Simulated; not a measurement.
# NOCH5, PBE: a self-consistent calculation at fixed positions

Program: an electronic-structure code (development build), plane waves with its own PAW datasets. The system is an isolated atom, molecule or cluster in a periodic box.

## Input

Lengths are in Å, energies in eV and positions fractional. Keys for the starting density, mixing and convergence are left out.

```yaml
crystal:
  lattice:
    - [9.579714, 0.0, 0.0]
    - [0.0, 9.705171, 0.0]
    - [0.0, 0.0, 11.389985]
  atoms:
    - { symbol: "N", position: [0.450165614, 0.512855357, 0.403248956] }
    - { symbol: O, position: [0.553848078, 0.472920551, 0.477258371] }
    - { symbol: C, position: [0.504977361, 0.475764676, 0.591841771] }
    - { symbol: H, position: [0.426124918, 0.432555993, 0.351068397] }
    - { symbol: H, position: [0.489875521, 0.589629519, 0.349668212] }
    - { symbol: H, position: [0.584255276, 0.444243334, 0.650331788] }
    - { symbol: H, position: [0.470532133, 0.578998606, 0.614735636] }
    - { symbol: H, position: [0.415744724, 0.410370481, 0.597178621] }
kpoints:
  mp_grid: { grid: [1, 1, 1], shift: [0.0, 0.0, 0.0] }
magnetization:
  spin_polarized: false
scf:
  occupations: { method: fermi_dirac }
  lower_state_search: "off"
hamiltonian:
  pseudopotentials: { kind: paw }
  xc: pbe
basis:
  ecutwfc: 420
```

## Result

- Free energy: -1280.2087 eV per cell, -160.0261 eV per atom (its zero depends on the PAW datasets)
- Energy extrapolated to zero smearing: -1280.2087 eV per cell
- Valence electrons: 20
- k-points at the start of the run: 1
- Spin: not polarised

Electrons near each atom are the smooth valence density's integral over a sphere (radii in Å: N 1.02, O 0.95, C 1.06, H 0.66). The spheres may overlap, only waves up to 11 Å⁻¹ are summed, and the values aren't ionic charges.

| Atom | Electrons |
|---|---|
| N 1 | 5.61 |
| O 2 | 6.06 |
| C 3 | 4.93 |
| H 4 | 0.99 |
| H 5 | 0.94 |
| H 6 | 0.92 |
| H 7 | 0.89 |
| H 8 | 0.92 |

Long-wave Fourier components of the smooth valence density, as its integral over the cell times exp(-iG·r), in electrons:

| h k l | d, Å | Re | Im |
|---|---|---|---|
| 0 0 1 | 11.390 | -16.4 | -1.07 |
| 0 1 0 | 9.705 | -18.5 | -1.42 |
| 1 0 0 | 9.580 | -18.1 | -0.07 |
| 0 1 1 | 7.387 | 15.9 | 2.39 |
| 0 1 -1 | 7.387 | 14.5 | 0.19 |
| 1 0 1 | 7.331 | 13.9 | 0.67 |
| 1 0 -1 | 7.331 | 15.8 | -1.21 |
| 1 1 0 | 6.818 | 17.2 | 1.20 |
| 1 -1 0 | 6.818 | 16.4 | -1.24 |
| 1 1 1 | 5.850 | -13.9 | -1.79 |
| 1 1 -1 | 5.850 | -14.4 | 0.18 |
| 1 -1 1 | 5.850 | -11.9 | 0.50 |
| 1 -1 -1 | 5.850 | -15.0 | 2.40 |
| 0 0 2 | 5.695 | 8.07 | 1.76 |

This state isn't known to be the ground state.
